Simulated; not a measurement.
# S4Na6Au2, PBE: a self-consistent calculation at fixed positions

Program: an electronic-structure code (development build), plane waves with its own PAW datasets. The cell is strained, with displaced atoms. It was generated, and needn't be a real material.

## Input

Lengths are in Å, energies in eV and positions fractional. Keys for the starting density, mixing and convergence are left out.

```yaml
crystal:
  lattice:
    - [3.864966, 2.273345, 5.68674]
    - [-3.910253, 2.273302, 5.717817]
    - [-0.02268, -4.494644, 5.681687]
  atoms:
    - { symbol: S, position: [0.127377, 0.156365, 0.143324] }
    - { symbol: S, position: [0.373158, 0.328702, 0.356127] }
    - { symbol: S, position: [0.88284, 0.873435, 0.84354] }
    - { symbol: S, position: [0.642645, 0.626053, 0.623026] }
    - { symbol: Na, position: [0.947334, 0.521232, 0.240321] }
    - { symbol: Na, position: [0.245551, 0.986801, 0.521988] }
    - { symbol: Na, position: [0.506534, 0.248525, 0.966279] }
    - { symbol: Na, position: [0.044811, 0.456313, 0.740991] }
    - { symbol: Na, position: [0.763398, 0.050562, 0.484622] }
    - { symbol: Na, position: [0.484165, 0.746327, 0.025061] }
    - { symbol: Au, position: [0.005768, 0.996891, 0.003218] }
    - { symbol: Au, position: [0.474478, 0.509315, 0.50292] }
kpoints:
  mp_grid: { grid: [3, 3, 3], shift: [0.5, 0.5, 0.0] }
magnetization:
  spin_polarized: false
scf:
  occupations: { method: gaussian, width: 0.014 }
  lower_state_search: "off"
hamiltonian:
  pseudopotentials: { kind: paw }
  xc: pbe
basis:
  ecutwfc: 420
```

## Result

- Free energy: -38835.9267 eV per cell, -3236.3272 eV per atom (its zero depends on the PAW datasets)
- Energy extrapolated to zero smearing: -38835.9267 eV per cell
- Valence electrons: 116
- k-points at the start of the run: 14
- Spin: not polarised

Electrons near each atom are the smooth valence density's integral over a sphere (radii in Å: S 1.32, Na 1.40, Au 1.40). The spheres may overlap, only waves up to 11 Å⁻¹ are summed, and the values aren't ionic charges.

| Atom | Electrons |
|---|---|
| S 1 | 5.34 |
| S 2 | 5.28 |
| S 3 | 5.37 |
| S 4 | 5.33 |
| Na 5 | 8.27 |
| Na 6 | 8.30 |
| Na 7 | 8.26 |
| Na 8 | 8.24 |
| Na 9 | 8.26 |
| Na 10 | 8.19 |
| Au 11 | 17.91 |
| Au 12 | 17.90 |

Long-wave Fourier components of the smooth valence density, as the integral over the cell of the density times exp(-iG·r), in electrons:

| h k l | d, Å | Re | Im |
|---|---|---|---|
| 0 1 0 | 6.293 | 0.26 | -3.20 |
| 0 0 1 | 6.279 | -0.99 | 0.52 |
| 1 0 0 | 6.263 | 0.99 | -3.36 |
| 1 1 1 | 5.695 | -5.42 | 0.13 |
| 1 1 0 | 5.321 | 18.9 | -0.70 |
| 0 1 1 | 5.302 | 18.2 | 1.17 |
| 1 0 1 | 5.267 | 19.7 | 0.81 |
| 1 0 -1 | 3.902 | 22.0 | 1.01 |
| 0 1 -1 | 3.902 | 23.7 | 0.88 |
| 1 -1 0 | 3.888 | 26.9 | 1.68 |
| 1 2 1 | 3.624 | 22.4 | 1.62 |
| 1 1 2 | 3.602 | 23.8 | 1.40 |
| 2 1 1 | 3.602 | 21.6 | -1.29 |
| 1 1 -1 | 3.323 | 1.01 | -1.63 |

This state isn't known to be the ground state.
